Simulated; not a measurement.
# Au6Sb2Tb2, PBE: a self-consistent calculation at fixed positions

Program: an electronic-structure code (development build), plane waves with its own PAW datasets. The cell is a known structure type with other elements put in, at an estimated volume. It was generated, and needn't be a real material.

## Input

Lengths are in Å, energies in eV and positions fractional. Keys for the starting density, mixing and convergence are left out.

```yaml
crystal:
  lattice:
    - [6.4639713, 0.0, 0.0]
    - [0.0, 6.4639713, 0.0]
    - [0.0, 0.0, 5.69996203]
  atoms:
    - { symbol: Au, position: [0.0, 0.5, 0.5], spin: 0.0 }
    - { symbol: Au, position: [0.0, 0.0, 0.5], spin: 0.0 }
    - { symbol: Au, position: [0.5, 0.0, 0.5], spin: 0.0 }
    - { symbol: Au, position: [0.5, 0.5, 0.5], spin: 0.0 }
    - { symbol: Au, position: [0.25, 0.25, 0.81975], spin: 0.0 }
    - { symbol: Au, position: [0.75, 0.75, 0.18025], spin: 0.0 }
    - { symbol: Sb, position: [0.25, 0.25, 0.2656], spin: 0.0 }
    - { symbol: Sb, position: [0.75, 0.75, 0.7344], spin: 0.0 }
    - { symbol: Tb, position: [0.25, 0.75, 0.0], spin: 6.0 }
    - { symbol: Tb, position: [0.75, 0.25, 0.0], spin: -6.0 }
kpoints:
  mp_grid: { grid: [3, 3, 3], shift: [0.0, 0.0, 0.0] }
magnetization:
  spin_polarized: true
scf:
  occupations: { method: fermi_dirac }
hamiltonian:
  pseudopotentials: { kind: paw }
  xc: pbe
basis:
  ecutwfc: 420
```

## Result

- Free energy: -111756.1907 eV per cell, -11175.6191 eV per atom (its zero depends on the PAW datasets)
- Energy extrapolated to zero smearing: -111755.9159 eV per cell
- Valence electrons: 182
- k-points at the start of the run: 14 (the crystal's symmetry wasn't imposed)
- Spin: collinear
- Total spin moment of the cell: about 0.0 μB

Electrons near each atom are the smooth valence density's integral over a sphere (radii in Å: Au 1.40, Sb 1.40, Tb 1.40). The spheres may overlap, only waves up to 11 Å⁻¹ are summed, and the values aren't ionic charges. The spin moments are the program's own, from other spheres that don't overlap.

| Atom | Electrons | Spin moment, μB |
|---|---|---|
| Au 1 | 17.88 | 0.00 |
| Au 2 | 17.88 | 0.00 |
| Au 3 | 17.88 | 0.00 |
| Au 4 | 17.88 | 0.00 |
| Au 5 | 17.90 | 0.00 |
| Au 6 | 17.90 | 0.00 |
| Sb 7 | 13.38 | 0.00 |
| Sb 8 | 13.38 | 0.00 |
| Tb 9 | 16.59 | 5.63 |
| Tb 10 | 16.59 | -5.63 |

Long-wave Fourier components of the smooth valence density, as its integral over the cell times exp(-iG·r), in electrons:

| h k l | d, Å | Re | Im |
|---|---|---|---|
| 0 0 1 | 5.700 | -22.4 | 0.00 |
| 1 1 0 | 4.571 | -24.2 | 0.00 |
| 1 -1 0 | 4.571 | 24.2 | 0.00 |
| 0 1 1 | 4.275 | 4.59 | 0.00 |
| 0 1 -1 | 4.275 | -4.59 | 0.00 |
| 1 0 1 | 4.275 | 4.59 | 0.00 |
| 1 0 -1 | 4.275 | -4.59 | 0.00 |
| 1 1 1 | 3.566 | 16.4 | 0.00 |
| 1 1 -1 | 3.566 | 16.4 | 0.00 |
| 1 -1 1 | 3.566 | -16.4 | 0.00 |
| 1 -1 -1 | 3.566 | -16.4 | 0.00 |
| 0 2 0 | 3.232 | -18.0 | 0.00 |
| 2 0 0 | 3.232 | -18.0 | 0.00 |
| 0 0 2 | 2.850 | 36.0 | 0.00 |

This state isn't known to be the ground state. An open f shell has many self-consistent states, and a run often ends in a higher one.
